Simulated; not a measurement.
# Cd6Br2, r2SCAN: a self-consistent calculation at fixed positions

Program: an electronic-structure code (development build), plane waves with its own PAW datasets. The cell is a known structure type with other elements put in, then strained and with its atoms displaced. It was generated, and needn't be a real material.

## Input

Lengths are in Å, energies in eV and positions fractional. Keys for the starting density, mixing and convergence are left out.

```yaml
crystal:
  lattice:
    - [3.646932, 5.505361, -0.067081]
    - [3.567027, -5.451903, -0.07464]
    - [0.095671, -0.003414, -4.955357]
  atoms:
    - { symbol: Cd, position: [0.843862, 0.193741, 0.743724] }
    - { symbol: Cd, position: [0.157228, 0.817589, 0.312376] }
    - { symbol: Cd, position: [0.308484, 0.157377, 0.77636] }
    - { symbol: Cd, position: [0.692581, 0.938264, 0.174778] }
    - { symbol: Cd, position: [0.183112, 0.380967, 0.29498] }
    - { symbol: Cd, position: [0.939164, 0.731352, 0.767862] }
    - { symbol: Br, position: [0.359037, 0.633533, 0.782759] }
    - { symbol: Br, position: [0.618606, 0.373148, 0.25008] }
kpoints:
  mp_grid: { grid: [3, 3, 4], shift: [0.5, 0.0, 0.5] }
magnetization:
  spin_polarized: false
scf:
  occupations: { method: gaussian, width: 0.2103 }
  lower_state_search: "off"
hamiltonian:
  pseudopotentials: { kind: paw }
  xc: r2scan
basis:
  ecutwfc: 500
```

## Result

- Free energy: -55194.4008 eV per cell, -6899.3001 eV per atom (its zero depends on the PAW datasets)
- Energy extrapolated to zero smearing: -55194.3679 eV per cell
- Valence electrons: 134
- k-points at the start of the run: 18
- Spin: not polarised

Electrons near each atom are the smooth valence density's integral over a sphere (radii in Å: Cd 1.40, Br 1.40). The spheres may overlap, only waves up to 11 Å⁻¹ are summed, and the values aren't ionic charges.

| Atom | Electrons |
|---|---|
| Cd 1 | 18.72 |
| Cd 2 | 18.76 |
| Cd 3 | 18.67 |
| Cd 4 | 18.67 |
| Cd 5 | 18.67 |
| Cd 6 | 18.74 |
| Br 7 | 6.12 |
| Br 8 | 6.08 |

Long-wave Fourier components of the smooth valence density, as its integral over the cell times exp(-iG·r), in electrons:

| h k l | d, Å | Re | Im |
|---|---|---|---|
| 1 0 0 | 6.064 | 23.3 | -10.2 |
| 0 1 0 | 5.982 | 17.0 | -2.86 |
| 1 -1 0 | 5.478 | 0.61 | 2.21 |
| 0 0 1 | 4.952 | 1.54 | 3.36 |
| 1 0 1 | 3.897 | -18.8 | 21.4 |
| 0 1 1 | 3.879 | 21.9 | 5.45 |
| 1 0 -1 | 3.777 | 3.32 | 3.80 |
| 0 1 -1 | 3.754 | -6.37 | -3.40 |
| 1 -1 -1 | 3.677 | -18.0 | -1.06 |
| 1 -1 1 | 3.671 | 26.1 | 9.95 |
| 1 1 0 | 3.605 | -8.69 | 26.0 |
| 2 -1 0 | 3.277 | -27.9 | -18.2 |
| 1 -2 0 | 3.239 | -29.2 | 3.39 |
| 2 0 0 | 3.032 | -30.3 | -0.66 |

This state isn't known to be the ground state.
